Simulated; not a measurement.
# Cl8Pa2, a composed functional: a self-consistent calculation at fixed positions

Program: an electronic-structure code (development build), plane waves with its own PAW datasets. The cell is a known structure type with other elements put in, at an estimated volume. It was generated, and needn't be a real material.

## Input

Lengths are in Å, energies in eV and positions fractional. Keys for the starting density, mixing and convergence are left out.

```yaml
crystal:
  lattice:
    - [-4.143313, 4.143313, 3.736213]
    - [4.143313, -4.143313, 3.736213]
    - [4.143313, 4.143313, -3.736213]
  atoms:
    - { symbol: Cl, position: [0.361, 0.804, 0.557] }
    - { symbol: Cl, position: [0.804, 0.747, 0.443] }
    - { symbol: Cl, position: [0.747, 0.804, 0.943] }
    - { symbol: Cl, position: [0.804, 0.361, 0.057] }
    - { symbol: Cl, position: [0.639, 0.196, 0.443] }
    - { symbol: Cl, position: [0.196, 0.639, 0.943] }
    - { symbol: Cl, position: [0.253, 0.196, 0.057] }
    - { symbol: Cl, position: [0.196, 0.253, 0.557] }
    - { symbol: Pa, position: [0.125, 0.875, 0.25] }
    - { symbol: Pa, position: [0.875, 0.125, 0.75] }
kpoints:
  mp_grid: { grid: [3, 3, 3], shift: [0.5, 0.5, 0.5] }
magnetization:
  spin_polarized: false
scf:
  occupations: { method: cold, width: 0.199 }
  lower_state_search: "off"
hamiltonian:
  pseudopotentials: { kind: paw }
  xc: { exchange: r2scan, correlation: pbe }
basis:
  ecutwfc: 500
```

## Result

- Free energy: -36001.1519 eV per cell, -3600.1152 eV per atom (its zero depends on the PAW datasets)
- Energy extrapolated to zero smearing: -36001.1211 eV per cell
- Valence electrons: 82
- k-points at the start of the run: 6
- Spin: not polarised

Electrons near each atom are the smooth valence density's integral over a sphere (radii in Å: Cl 1.28, Pa 1.40). The spheres may overlap, only waves up to 11 Å⁻¹ are summed, and the values aren't ionic charges.

| Atom | Electrons |
|---|---|
| Cl 1 | 6.32 |
| Cl 2 | 6.32 |
| Cl 3 | 6.32 |
| Cl 4 | 6.32 |
| Cl 5 | 6.32 |
| Cl 6 | 6.32 |
| Cl 7 | 6.32 |
| Cl 8 | 6.32 |
| Pa 9 | 9.65 |
| Pa 10 | 9.65 |

Long-wave Fourier components of the smooth valence density, as its integral over the cell times exp(-iG·r), in electrons:

| h k l | d, Å | Re | Im |
|---|---|---|---|
| 0 1 0 | 5.549 | 12.9 | 0.00 |
| 0 1 -1 | 5.549 | -12.9 | 0.00 |
| 1 0 0 | 5.549 | 12.9 | 0.00 |
| 1 0 -1 | 5.549 | 12.9 | 0.00 |
| 1 -1 -1 | 4.143 | 18.9 | 0.00 |
| 1 -1 1 | 4.143 | -18.9 | 0.00 |
| 0 1 1 | 3.320 | -1.55 | 0.00 |
| 1 0 1 | 3.320 | 1.55 | 0.00 |
| 1 0 -2 | 3.320 | 1.55 | 0.00 |
| 1 -2 0 | 3.320 | 1.55 | 0.00 |
| 1 -2 1 | 3.320 | 1.55 | 0.00 |
| 2 -1 0 | 3.320 | 1.55 | 0.00 |
| 2 -1 -1 | 3.320 | -1.55 | 0.00 |
| 0 1 -2 | 3.320 | 1.55 | 0.00 |

This state isn't known to be the ground state.
